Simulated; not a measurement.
# Te6Ga2In2, revPBE with spin-orbit coupling: a self-consistent calculation at fixed positions

Program: an electronic-structure code (development build), plane waves with its own PAW datasets. The cell is a known structure type with other elements put in, then strained and with its atoms displaced. It was generated, and needn't be a real material.

## Input

Lengths are in Å, energies in eV and positions fractional. Keys for the starting density, mixing and convergence are left out.

```yaml
crystal:
  lattice:
    - [2.081289, 3.72244, -0.013451]
    - [-2.108717, 3.738275, 0.023354]
    - [-0.133869, 0.020795, 15.345873]
  atoms:
    - { symbol: Te, position: [0.339634, 0.340212, 0.086234] }
    - { symbol: Te, position: [0.664292, 0.663685, 0.587303] }
    - { symbol: Te, position: [0.317038, 0.328996, 0.417033] }
    - { symbol: Te, position: [0.680923, 0.664027, 0.915616] }
    - { symbol: Te, position: [0.985491, 0.010634, 0.247448] }
    - { symbol: Te, position: [0.995755, 0.010409, 0.749433] }
    - { symbol: Ga, position: [0.33218, 0.339055, 0.250601] }
    - { symbol: Ga, position: [0.675608, 0.655335, 0.74733] }
    - { symbol: In, position: [0.990719, 0.010368, 0.000258] }
    - { symbol: In, position: [0.989472, 0.003168, 0.503919] }
kpoints:
  mp_grid: { grid: [5, 5, 2], shift: [0.0, 0.0, 0.5] }
magnetization:
  noncollinear: true
  spin_orbit: true
scf:
  occupations: { method: fermi_dirac, width: 0.0496 }
hamiltonian:
  pseudopotentials: { kind: paw_fr }
  xc: revpbe
basis:
  ecutwfc: 420
```

## Result

- Free energy: -60713.6586 eV per cell, -6071.3659 eV per atom (its zero depends on the PAW datasets)
- Energy extrapolated to zero smearing: -60713.6382 eV per cell
- Valence electrons: 148
- k-points at the start of the run: 25
- Spin: spinor wavefunctions, with every site's spin moment under 0.01 μB

Electrons near each atom are the smooth valence density's integral over a sphere (radii in Å: Te 1.40, Ga 1.40, In 1.40). The spheres may overlap, only waves up to 11 Å⁻¹ are summed, and the values aren't ionic charges.

| Atom | Electrons |
|---|---|
| Te 1 | 14.37 |
| Te 2 | 14.40 |
| Te 3 | 14.35 |
| Te 4 | 14.35 |
| Te 5 | 14.45 |
| Te 6 | 14.46 |
| Ga 7 | 12.61 |
| Ga 8 | 12.65 |
| In 9 | 11.66 |
| In 10 | 11.66 |

Long-wave Fourier components of the smooth valence density, as its integral over the cell times exp(-iG·r), in electrons:

| h k l | d, Å | Re | Im |
|---|---|---|---|
| 0 0 1 | 15.344 | -0.08 | 0.50 |
| 0 0 2 | 7.672 | -1.92 | -2.03 |
| 0 0 3 | 5.115 | 0.14 | 0.68 |
| 0 0 4 | 3.836 | 36.4 | 1.41 |
| 1 1 0 | 3.730 | 7.43 | 0.13 |
| 0 1 0 | 3.664 | 6.23 | -2.48 |
| 1 0 0 | 3.641 | 9.47 | 2.68 |
| 1 1 1 | 3.627 | 38.2 | 1.02 |
| 1 1 -1 | 3.623 | -36.0 | 1.00 |
| 0 1 1 | 3.578 | -35.9 | -0.23 |
| 1 0 -1 | 3.554 | 36.0 | 0.43 |
| 0 1 -1 | 3.551 | 35.1 | 0.28 |
| 1 0 1 | 3.532 | -36.0 | 1.74 |
| 1 1 2 | 3.358 | -5.03 | -2.41 |

This state isn't known to be the ground state.
